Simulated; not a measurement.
# Ba6Sn2O2, PBE: a self-consistent calculation at fixed positions

Program: an electronic-structure code (development build), plane waves with its own PAW datasets. The cell is strained, with displaced atoms. It was generated, and needn't be a real material.

## Input

Lengths are in Å, energies in eV and positions fractional. Keys for the starting density, mixing and convergence are left out.

```yaml
crystal:
  lattice:
    - [0.013274, 7.847107, 0.068981]
    - [7.922482, 0.013274, 0.011729]
    - [3.959584, 3.881412, -5.566544]
  atoms:
    - { symbol: Ba, position: [0.280034, 0.257142, 0.461561] }
    - { symbol: Ba, position: [0.787761, 0.775891, 0.480916] }
    - { symbol: Ba, position: [0.304926, 0.289202, 0.924621] }
    - { symbol: Ba, position: [0.266463, 0.723182, 0.037349] }
    - { symbol: Ba, position: [0.717793, 0.713327, 0.036303] }
    - { symbol: Ba, position: [0.771429, 0.261686, 0.969656] }
    - { symbol: Sn, position: [0.244227, 0.721115, 0.523257] }
    - { symbol: Sn, position: [0.744829, 0.222337, 0.504373] }
    - { symbol: O, position: [0.000807, 0.016715, 0.009623] }
    - { symbol: O, position: [0.516896, 0.505043, 0.993433] }
kpoints:
  mp_grid: { grid: [3, 3, 3], shift: [0.5, 0.5, 0.5] }
magnetization:
  spin_polarized: false
scf:
  occupations: { method: fermi_dirac }
  lower_state_search: "off"
hamiltonian:
  pseudopotentials: { kind: paw }
  xc: pbe
basis:
  ecutwfc: 420
```

## Result

- Free energy: -48889.1410 eV per cell, -4888.9141 eV per atom (its zero depends on the PAW datasets)
- Energy extrapolated to zero smearing: -48889.1198 eV per cell
- Valence electrons: 100
- k-points at the start of the run: 14
- Spin: not polarised

Electrons near each atom are the smooth valence density's integral over a sphere (radii in Å: Ba 1.40, Sn 1.40, O 0.95). The spheres may overlap, only waves up to 11 Å⁻¹ are summed, and the values aren't ionic charges.

| Atom | Electrons |
|---|---|
| Ba 1 | 7.38 |
| Ba 2 | 7.38 |
| Ba 3 | 7.38 |
| Ba 4 | 7.38 |
| Ba 5 | 7.39 |
| Ba 6 | 7.38 |
| Sn 7 | 12.19 |
| Sn 8 | 12.18 |
| O 9 | 5.53 |
| O 10 | 5.62 |

Long-wave Fourier components of the smooth valence density, as the integral over the cell of the density times exp(-iG·r), in electrons:

| h k l | d, Å | Re | Im |
|---|---|---|---|
| 1 0 0 | 6.482 | -3.38 | 0.79 |
| 0 1 0 | 6.479 | -4.61 | -0.61 |
| 0 1 1 | 6.461 | -0.12 | -1.09 |
| 1 0 1 | 6.376 | -1.57 | 0.43 |
| 0 0 1 | 5.606 | 0.51 | 0.74 |
| 1 1 1 | 5.584 | 1.32 | -8.28 |
| 1 -1 0 | 5.566 | 1.73 | 3.49 |
| 1 1 0 | 3.985 | 21.8 | 6.12 |
| 1 -1 -1 | 3.970 | 20.0 | 1.77 |
| 0 2 1 | 3.961 | 19.5 | 1.67 |
| 1 -1 1 | 3.929 | 20.0 | -2.89 |
| 1 1 2 | 3.928 | 20.2 | -3.95 |
| 2 0 1 | 3.923 | 20.6 | -1.30 |
| 1 0 -1 | 3.397 | -3.65 | 1.51 |

This state isn't known to be the ground state.
